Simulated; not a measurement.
# Rh3Ho3H3, r2SCAN: a self-consistent calculation at fixed positions

Program: an electronic-structure code (development build), plane waves with its own PAW datasets. The cell is a known structure type with other elements put in, at an estimated volume. It was generated, and needn't be a real material.

## Input

Lengths are in Å, energies in eV and positions fractional. Keys for the starting density, mixing and convergence are left out.

```yaml
crystal:
  lattice:
    - [6.721549, 0.0, 0.0]
    - [-3.360775, 5.821034, 0.0]
    - [0.0, 0.0, 3.469755]
  atoms:
    - { symbol: Rh, position: [0.3333, 0.6667, 0.0] }
    - { symbol: Rh, position: [0.6667, 0.3333, 0.0] }
    - { symbol: Ho, position: [0.40603, 0.0, 0.5] }
    - { symbol: Ho, position: [0.59397, 0.59397, 0.5] }
    - { symbol: Ho, position: [0.0, 0.40603, 0.5] }
    - { symbol: H, position: [0.7427, 0.0, 0.0] }
    - { symbol: H, position: [0.2573, 0.2573, 0.0] }
    - { symbol: H, position: [0.0, 0.7427, 0.0] }
    - { symbol: Rh, position: [0.0, 0.0, 0.5] }
kpoints:
  mp_grid: { grid: [3, 3, 5], shift: [0.0, 0.0, 0.0] }
magnetization:
  spin_polarized: false
scf:
  occupations: { method: fermi_dirac, width: 0.0131 }
hamiltonian:
  pseudopotentials: { kind: paw }
  xc: r2scan
basis:
  ecutwfc: 500
```

## Result

- Free energy: -53276.8577 eV per cell, -5919.6509 eV per atom (its zero depends on the PAW datasets)
- Energy extrapolated to zero smearing: -53276.8353 eV per cell
- Valence electrons: 117
- k-points at the start of the run: 23 (the crystal's symmetry wasn't imposed)
- Spin: not polarised

Electrons near each atom are the smooth valence density's integral over a sphere (radii in Å: Rh 1.40, Ho 1.40, H 0.66). The spheres may overlap, only waves up to 11 Å⁻¹ are summed, and the values aren't ionic charges.

| Atom | Electrons |
|---|---|
| Rh 1 | 16.59 |
| Rh 2 | 16.59 |
| Ho 3 | 19.19 |
| Ho 4 | 19.19 |
| Ho 5 | 19.19 |
| H 6 | 0.52 |
| H 7 | 0.52 |
| H 8 | 0.52 |
| Rh 9 | 16.13 |

Long-wave Fourier components of the smooth valence density, as its integral over the cell times exp(-iG·r), in electrons:

| h k l | d, Å | Re | Im |
|---|---|---|---|
| 0 1 0 | 5.821 | -11.3 | 0.00 |
| 1 -1 0 | 5.821 | -11.3 | 0.00 |
| 1 0 0 | 5.821 | -11.3 | 0.00 |
| 0 0 1 | 3.470 | -30.2 | 0.00 |
| 1 -2 0 | 3.361 | 15.9 | -28.3 |
| 1 1 0 | 3.361 | 15.9 | -28.3 |
| 2 -1 0 | 3.361 | 15.9 | 28.3 |
| 0 1 1 | 2.980 | -12.0 | -0.01 |
| 0 1 -1 | 2.980 | -12.0 | -0.01 |
| 1 -1 1 | 2.980 | -12.0 | -0.01 |
| 1 -1 -1 | 2.980 | -12.0 | -0.01 |
| 1 0 1 | 2.980 | -12.0 | 0.01 |
| 1 0 -1 | 2.980 | -12.0 | 0.01 |
| 0 2 0 | 2.910 | 22.7 | 0.00 |

This state isn't known to be the ground state.
